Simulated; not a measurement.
# LuN, PBE: a self-consistent calculation at fixed positions

Program: an electronic-structure code (development build), plane waves with its own PAW datasets. The cell is strained, with displaced atoms. It was generated, and needn't be a real material.

## Input

Lengths are in Å, energies in eV and positions fractional. Keys for the starting density, mixing and convergence are left out.

```yaml
crystal:
  lattice:
    - [0.001345, 2.328041, 2.328348]
    - [2.3286, 0.00073, 2.328963]
    - [2.327248, 2.327303, 0.002083]
  atoms:
    - { symbol: Lu, position: [0.973048, 0.036674, 0.006523] }
    - { symbol: "N", position: [0.46416, 0.480159, 0.557579] }
kpoints:
  mp_grid: { grid: [7, 7, 7], shift: [0.0, 0.0, 0.0] }
magnetization:
  spin_polarized: false
scf:
  occupations: { method: fermi_dirac }
  lower_state_search: "off"
hamiltonian:
  pseudopotentials: { kind: paw }
  xc: pbe
basis:
  ecutwfc: 420
```

## Result

- Free energy: -15119.8086 eV per cell, -7559.9043 eV per atom (its zero depends on the PAW datasets)
- Energy extrapolated to zero smearing: -15119.8082 eV per cell
- Valence electrons: 30
- k-points at the start of the run: 172
- Spin: not polarised

Electrons near each atom are the smooth valence density's integral over a sphere (radii in Å: Lu 1.40, N 1.02). The spheres may overlap, only waves up to 11 Å⁻¹ are summed, and the values aren't ionic charges.

| Atom | Electrons |
|---|---|
| Lu 1 | 23.30 |
| N 2 | 4.97 |

Long-wave Fourier components of the smooth valence density, as its integral over the cell times exp(-iG·r), in electrons:

| h k l | d, Å | Re | Im |
|---|---|---|---|
| 1 1 1 | 2.689 | 12.8 | -1.60 |
| 0 1 0 | 2.688 | 12.5 | -4.08 |
| 1 0 0 | 2.687 | 12.8 | 2.00 |
| 0 0 1 | 2.686 | 13.1 | 0.47 |
| 1 1 0 | 2.328 | 17.0 | 0.08 |
| 1 0 1 | 2.327 | 17.0 | 1.46 |
| 0 1 1 | 2.327 | 16.6 | -4.51 |
| 1 2 1 | 1.647 | 10.6 | -3.06 |
| 2 1 1 | 1.646 | 11.1 | 0.95 |
| 1 -1 0 | 1.646 | 10.4 | 3.96 |
| 1 1 2 | 1.646 | 11.0 | -1.89 |
| 0 1 -1 | 1.645 | 10.8 | -1.22 |
| 1 0 -1 | 1.645 | 10.7 | 2.80 |
| 2 2 1 | 1.404 | 6.76 | -1.52 |

This state isn't known to be the ground state.
